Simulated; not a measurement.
# O4Te8, r2SCAN: a self-consistent calculation at fixed positions

Program: an electronic-structure code (development build), plane waves with its own PAW datasets. The cell is a known structure type with other elements put in, then strained and with its atoms displaced. It was generated, and needn't be a real material.

## Input

Lengths are in Å, energies in eV and positions fractional. Keys for the starting density, mixing and convergence are left out.

```yaml
crystal:
  lattice:
    - [6.280541, -0.094081, 0.036299]
    - [-0.094081, 6.164456, 0.102759]
    - [0.036299, 0.102759, 6.153389]
  atoms:
    - { symbol: O, position: [0.009372, 0.004827, 0.999387] }
    - { symbol: O, position: [0.503682, 0.989713, 0.489647] }
    - { symbol: O, position: [0.509406, 0.497717, 0.997202] }
    - { symbol: O, position: [0.989659, 0.494361, 0.494784] }
    - { symbol: Te, position: [0.387763, 0.378553, 0.406116] }
    - { symbol: Te, position: [0.113198, 0.609175, 0.879422] }
    - { symbol: Te, position: [0.885317, 0.147916, 0.61536] }
    - { symbol: Te, position: [0.619332, 0.891108, 0.111937] }
    - { symbol: Te, position: [0.605312, 0.629914, 0.613632] }
    - { symbol: Te, position: [0.884957, 0.384133, 0.124638] }
    - { symbol: Te, position: [0.106038, 0.88836, 0.40427] }
    - { symbol: Te, position: [0.38182, 0.114148, 0.877552] }
kpoints:
  mp_grid: { grid: [3, 3, 3], shift: [0.0, 0.0, 0.0] }
magnetization:
  spin_polarized: false
scf:
  occupations: { method: fermi_dirac }
  lower_state_search: "off"
hamiltonian:
  pseudopotentials: { kind: paw }
  xc: r2scan
basis:
  ecutwfc: 500
```

## Result

- Free energy: -58214.9521 eV per cell, -4851.2460 eV per atom (its zero depends on the PAW datasets)
- Energy extrapolated to zero smearing: -58214.8691 eV per cell
- Valence electrons: 152
- k-points at the start of the run: 14
- Spin: not polarised

Electrons near each atom are the smooth valence density's integral over a sphere (radii in Å: O 0.95, Te 1.40). The spheres may overlap, only waves up to 11 Å⁻¹ are summed, and the values aren't ionic charges.

| Atom | Electrons |
|---|---|
| O 1 | 5.47 |
| O 2 | 5.51 |
| O 3 | 5.47 |
| O 4 | 5.53 |
| Te 5 | 14.11 |
| Te 6 | 14.11 |
| Te 7 | 14.03 |
| Te 8 | 14.04 |
| Te 9 | 14.08 |
| Te 10 | 14.07 |
| Te 11 | 14.04 |
| Te 12 | 14.03 |

Long-wave Fourier components of the smooth valence density, as its integral over the cell times exp(-iG·r), in electrons:

| h k l | d, Å | Re | Im |
|---|---|---|---|
| 1 0 0 | 6.278 | 0.34 | 0.75 |
| 0 1 0 | 6.160 | -0.52 | -2.48 |
| 0 0 1 | 6.151 | -3.27 | 2.65 |
| 1 -1 0 | 4.465 | -1.62 | 1.44 |
| 0 1 1 | 4.427 | 0.93 | -0.32 |
| 1 0 1 | 4.421 | 3.55 | 0.06 |
| 1 0 -1 | 4.366 | -3.15 | 1.90 |
| 1 1 0 | 4.331 | -1.36 | -3.03 |
| 0 1 -1 | 4.281 | 1.00 | 1.72 |
| 1 -1 -1 | 3.640 | -15.8 | -0.17 |
| 1 1 1 | 3.596 | -16.5 | 1.59 |
| 1 -1 1 | 3.587 | -16.1 | -0.06 |
| 1 1 -1 | 3.489 | -16.9 | 0.46 |
| 2 0 0 | 3.139 | 30.0 | -0.32 |

This state isn't known to be the ground state.
